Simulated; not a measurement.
# Sm4Ho2, PBE +U: a self-consistent calculation at fixed positions

Program: an electronic-structure code (development build), plane waves with its own PAW datasets. The cell is a known structure type with other elements put in, at an estimated volume. It was generated, and needn't be a real material.

## Input

Lengths are in Å, energies in eV and positions fractional. Keys for the starting density, mixing and convergence are left out.

```yaml
crystal:
  lattice:
    - [5.32195412, 0.0, 0.0]
    - [-2.66097756, 4.60894948, 0.0]
    - [0.0, 0.0, 6.63047199]
  atoms:
    - { symbol: Sm, position: [0.3333, 0.6667, 0.75], spin: 5.0 }
    - { symbol: Sm, position: [0.6666, 0.3333, 0.25], spin: -5.0 }
    - { symbol: Ho, position: [0.3333, 0.6667, 0.25], spin: 4.0 }
    - { symbol: Ho, position: [0.6666, 0.3333, 0.75], spin: -4.0 }
    - { symbol: Sm, position: [0.0, 0.0, 0.0], spin: 5.0 }
    - { symbol: Sm, position: [0.0, 0.0, 0.5], spin: -5.0 }
kpoints:
  mp_grid: { grid: [4, 4, 3], shift: [0.0, 0.0, 0.0] }
magnetization:
  spin_polarized: true
scf:
  occupations: { method: gaussian, width: 0.0367 }
hamiltonian:
  pseudopotentials: { kind: paw }
  xc: pbe
  hubbard:
    projectors: all-electron-ortho-atomic
    sites:
      - { species: Ho, l: f, u_eff: 3.77 }
      - { species: Sm, l: f, u_eff: 6.36 }
basis:
  ecutwfc: 420
```

## Result

- Free energy: -55609.4504 eV per cell, -9268.2417 eV per atom (its zero depends on the PAW datasets)
- Energy extrapolated to zero smearing: -55609.4478 eV per cell
- Valence electrons: 106
- k-points at the start of the run: 26
- Spin: collinear
- Total spin moment of the cell: about 0.0 μB

Electrons near each atom are the smooth valence density's integral over a sphere (radii in Å: Sm 1.40, Ho 1.40). The spheres may overlap, only waves up to 11 Å⁻¹ are summed, and the values aren't ionic charges. The spin moments are the program's own, from other spheres that don't overlap.

| Atom | Electrons | Spin moment, μB |
|---|---|---|
| Sm 1 | 14.09 | 6.01 |
| Sm 2 | 14.09 | -6.01 |
| Ho 3 | 19.07 | 3.47 |
| Ho 4 | 19.07 | -3.46 |
| Sm 5 | 14.02 | 5.96 |
| Sm 6 | 14.02 | -5.97 |

Long-wave Fourier components of the smooth valence density, as its integral over the cell times exp(-iG·r), in electrons:

| h k l | d, Å | Re | Im |
|---|---|---|---|
| 0 1 0 | 4.609 | -4.92 | 0.00 |
| 1 -1 0 | 4.609 | -4.93 | -0.01 |
| 1 0 0 | 4.609 | -4.93 | -0.01 |
| 0 1 1 | 3.784 | 8.37 | 0.00 |
| 0 1 -1 | 3.784 | -8.38 | 0.00 |
| 1 -1 1 | 3.784 | 8.38 | 0.00 |
| 1 -1 -1 | 3.784 | -8.38 | 0.00 |
| 1 0 1 | 3.784 | -8.37 | 0.00 |
| 1 0 -1 | 3.784 | 8.37 | 0.00 |
| 0 0 2 | 3.315 | -28.7 | 0.02 |
| 0 1 2 | 2.691 | 36.2 | -0.01 |
| 0 1 -2 | 2.691 | 36.1 | 0.01 |
| 1 -1 2 | 2.691 | 36.2 | 0.00 |
| 1 -1 -2 | 2.691 | 36.2 | 0.02 |

This state isn't known to be the ground state. An open f shell has many self-consistent states, and a run often ends in a higher one.
